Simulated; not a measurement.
# H3LiEu, PBE: a self-consistent calculation at fixed positions

Program: an electronic-structure code (development build), plane waves with its own PAW datasets. The cell matches entry 1521435 of the Crystallography Open Database, at 0.980 times its volume per atom.

## Input

Lengths are in Å, energies in eV and positions fractional. Keys for the starting density, mixing and convergence are left out.

```yaml
crystal:
  lattice:
    - [3.762277, 0.0, 0.0]
    - [0.0, 3.762277, 0.0]
    - [0.0, 0.0, 3.762277]
  atoms:
    - { symbol: H, position: [0.5, 0.0, 0.0] }
    - { symbol: H, position: [0.0, 0.5, 0.0] }
    - { symbol: H, position: [0.0, 0.0, 0.5] }
    - { symbol: Li, position: [0.0, 0.0, 0.0] }
    - { symbol: Eu, position: [0.5, 0.5, 0.5] }
kpoints:
  mp_grid: { grid: [5, 5, 5], shift: [0.5, 0.5, 0.5] }
magnetization:
  spin_polarized: false
scf:
  occupations: { method: fermi_dirac }
  lower_state_search: "off"
hamiltonian:
  pseudopotentials: { kind: paw }
  xc: pbe
basis:
  ecutwfc: 420
```

## Result

- Free energy: -9014.5558 eV per cell, -1802.9112 eV per atom (its zero depends on the PAW datasets)
- Energy extrapolated to zero smearing: -9014.1851 eV per cell
- Valence electrons: 23
- k-points at the start of the run: 10
- Spin: not polarised

Electrons near each atom are the smooth valence density's integral over a sphere (radii in Å: H 0.66, Li 1.40, Eu 1.40). The spheres may overlap, only waves up to 11 Å⁻¹ are summed, and the values aren't ionic charges.

| Atom | Electrons |
|---|---|
| H 1 | 0.64 |
| H 2 | 0.64 |
| H 3 | 0.64 |
| Li 4 | 3.16 |
| Eu 5 | 14.73 |

Long-wave Fourier components of the smooth valence density, as its integral over the cell times exp(-iG·r), in electrons:

| h k l | d, Å | Re | Im |
|---|---|---|---|
| 0 0 1 | 3.762 | -8.48 | 0.00 |
| 0 1 0 | 3.762 | -8.48 | 0.00 |
| 1 0 0 | 3.762 | -8.48 | 0.00 |
| 0 1 1 | 2.660 | 9.71 | 0.00 |
| 0 1 -1 | 2.660 | 9.71 | 0.00 |
| 1 0 1 | 2.660 | 9.71 | 0.00 |
| 1 0 -1 | 2.660 | 9.71 | 0.00 |
| 1 1 0 | 2.660 | 9.71 | 0.00 |
| 1 -1 0 | 2.660 | 9.71 | 0.00 |
| 1 1 1 | 2.172 | -6.80 | 0.00 |
| 1 1 -1 | 2.172 | -6.80 | 0.00 |
| 1 -1 1 | 2.172 | -6.80 | 0.00 |
| 1 -1 -1 | 2.172 | -6.80 | 0.00 |
| 0 0 2 | 1.881 | 8.08 | 0.00 |

This state isn't known to be the ground state.
